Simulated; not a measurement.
# Mn3Sn3, PBE: a self-consistent calculation at fixed positions

Program: an electronic-structure code (development build), plane waves with its own PAW datasets. The cell is a known structure type with other elements put in, then strained and with its atoms displaced. It was generated, and needn't be a real material.

## Input

Lengths are in Å, energies in eV and positions fractional. Keys for the starting density, mixing and convergence are left out.

```yaml
crystal:
  lattice:
    - [5.372502, 0.050653, 0.020332]
    - [-2.642384, 4.630533, 0.043993]
    - [0.0172, 0.052904, 4.590116]
  atoms:
    - { symbol: Mn, position: [0.489313, 0.008399, 0.012023] }
    - { symbol: Mn, position: [0.50117, 0.493941, 0.002784] }
    - { symbol: Mn, position: [0.998465, 0.480216, 0.003472] }
    - { symbol: Sn, position: [0.323043, 0.664767, 0.513663] }
    - { symbol: Sn, position: [0.673205, 0.336388, 0.506293] }
    - { symbol: Sn, position: [0.99945, 0.999583, 0.006713] }
kpoints:
  mp_grid: { grid: [4, 4, 4], shift: [0.5, 0.0, 0.5] }
magnetization:
  spin_polarized: false
scf:
  occupations: { method: fermi_dirac }
  lower_state_search: "off"
hamiltonian:
  pseudopotentials: { kind: paw }
  xc: pbe
basis:
  ecutwfc: 420
```

## Result

- Free energy: -29767.6976 eV per cell, -4961.2829 eV per atom (its zero depends on the PAW datasets)
- Energy extrapolated to zero smearing: -29767.4957 eV per cell
- Valence electrons: 87
- k-points at the start of the run: 32
- Spin: not polarised

Electrons near each atom are the smooth valence density's integral over a sphere (radii in Å: Mn 1.40, Sn 1.40). The spheres may overlap, only waves up to 11 Å⁻¹ are summed, and the values aren't ionic charges.

| Atom | Electrons |
|---|---|
| Mn 1 | 14.61 |
| Mn 2 | 14.60 |
| Mn 3 | 14.64 |
| Sn 4 | 12.33 |
| Sn 5 | 12.35 |
| Sn 6 | 12.37 |

Long-wave Fourier components of the smooth valence density, as its integral over the cell times exp(-iG·r), in electrons:

| h k l | d, Å | Re | Im |
|---|---|---|---|
| 1 0 0 | 4.691 | -11.8 | -0.72 |
| 0 1 0 | 4.654 | -13.0 | -2.68 |
| 1 -1 0 | 4.615 | -13.3 | -0.81 |
| 0 0 1 | 4.589 | 27.4 | -0.56 |
| 1 0 1 | 3.310 | 6.17 | -0.53 |
| 0 1 1 | 3.306 | 6.44 | -3.73 |
| 1 -1 -1 | 3.263 | 7.63 | -0.30 |
| 1 0 -1 | 3.251 | 5.43 | -0.36 |
| 1 -1 1 | 3.246 | 6.76 | -0.47 |
| 0 1 -1 | 3.231 | 7.14 | -1.01 |
| 1 1 0 | 2.709 | 12.4 | -0.99 |
| 2 -1 0 | 2.686 | 12.1 | 3.79 |
| 1 -2 0 | 2.665 | 12.1 | -2.89 |
| 1 1 1 | 2.357 | -15.0 | 0.15 |

This state isn't known to be the ground state.
